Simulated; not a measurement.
# LaCuGa3, r2SCAN +U: a self-consistent calculation at fixed positions

Program: an electronic-structure code (development build), plane waves with its own PAW datasets. The cell is strained, with displaced atoms. It was generated, and needn't be a real material.

## Input

Lengths are in Å, energies in eV and positions fractional. Keys for the starting density, mixing and convergence are left out.

```yaml
crystal:
  lattice:
    - [0.080882, 4.147242, -0.032651]
    - [4.239703, 0.080882, 0.034396]
    - [2.118346, 2.153881, -5.109739]
  atoms:
    - { symbol: La, position: [0.13478, 0.121193, 0.735932] }
    - { symbol: Cu, position: [0.515427, 0.528748, 0.961504] }
    - { symbol: Ga, position: [0.885727, 0.394179, 0.238816] }
    - { symbol: Ga, position: [0.345989, 0.879535, 0.244929] }
    - { symbol: Ga, position: [0.75666, 0.743901, 0.489611] }
kpoints:
  mp_grid: { grid: [5, 5, 4], shift: [0.5, 0.0, 0.5] }
magnetization:
  spin_polarized: false
scf:
  occupations: { method: gaussian, width: 0.0133 }
  lower_state_search: "off"
hamiltonian:
  pseudopotentials: { kind: paw }
  xc: r2scan
  hubbard:
    projectors: all-electron-ortho-atomic
    sites: [{ species: Cu, l: d, u_eff: 6.08 }]
basis:
  ecutwfc: 500
```

## Result

- Free energy: -24268.3128 eV per cell, -4853.6626 eV per atom (its zero depends on the PAW datasets)
- Energy extrapolated to zero smearing: -24268.3125 eV per cell
- Valence electrons: 69
- k-points at the start of the run: 50
- Spin: not polarised

Electrons near each atom are the smooth valence density's integral over a sphere (radii in Å: La 1.40, Cu 1.40, Ga 1.40). The spheres may overlap, only waves up to 11 Å⁻¹ are summed, and the values aren't ionic charges.

| Atom | Electrons |
|---|---|
| La 1 | 8.22 |
| Cu 2 | 18.87 |
| Ga 3 | 12.30 |
| Ga 4 | 12.32 |
| Ga 5 | 12.55 |

Eigenvalues of the Hubbard occupation matrices (for one spin):

- Cu 2 3d: 0.97 0.98 0.98 0.98 0.98

Long-wave Fourier components of the smooth valence density, as its integral over the cell times exp(-iG·r), in electrons:

| h k l | d, Å | Re | Im |
|---|---|---|---|
| 0 0 1 | 5.110 | 6.01 | -11.6 |
| 0 1 0 | 3.937 | -12.8 | 9.99 |
| 0 1 1 | 3.891 | -11.1 | -6.38 |
| 1 0 1 | 3.862 | -13.2 | -10.2 |
| 1 0 0 | 3.819 | -9.97 | 5.90 |
| 1 1 1 | 3.022 | 9.68 | -0.37 |
| 1 -1 0 | 2.907 | 9.23 | -2.20 |
| 0 1 -1 | 2.677 | -16.1 | -5.61 |
| 1 0 2 | 2.653 | -17.1 | 6.04 |
| 0 1 2 | 2.633 | -17.0 | 5.82 |
| 1 0 -1 | 2.611 | -14.5 | -3.88 |
| 1 1 0 | 2.601 | 4.32 | -23.2 |
| 1 1 2 | 2.601 | 3.19 | 21.2 |
| 0 0 2 | 2.555 | 1.00 | 5.18 |

This state isn't known to be the ground state.
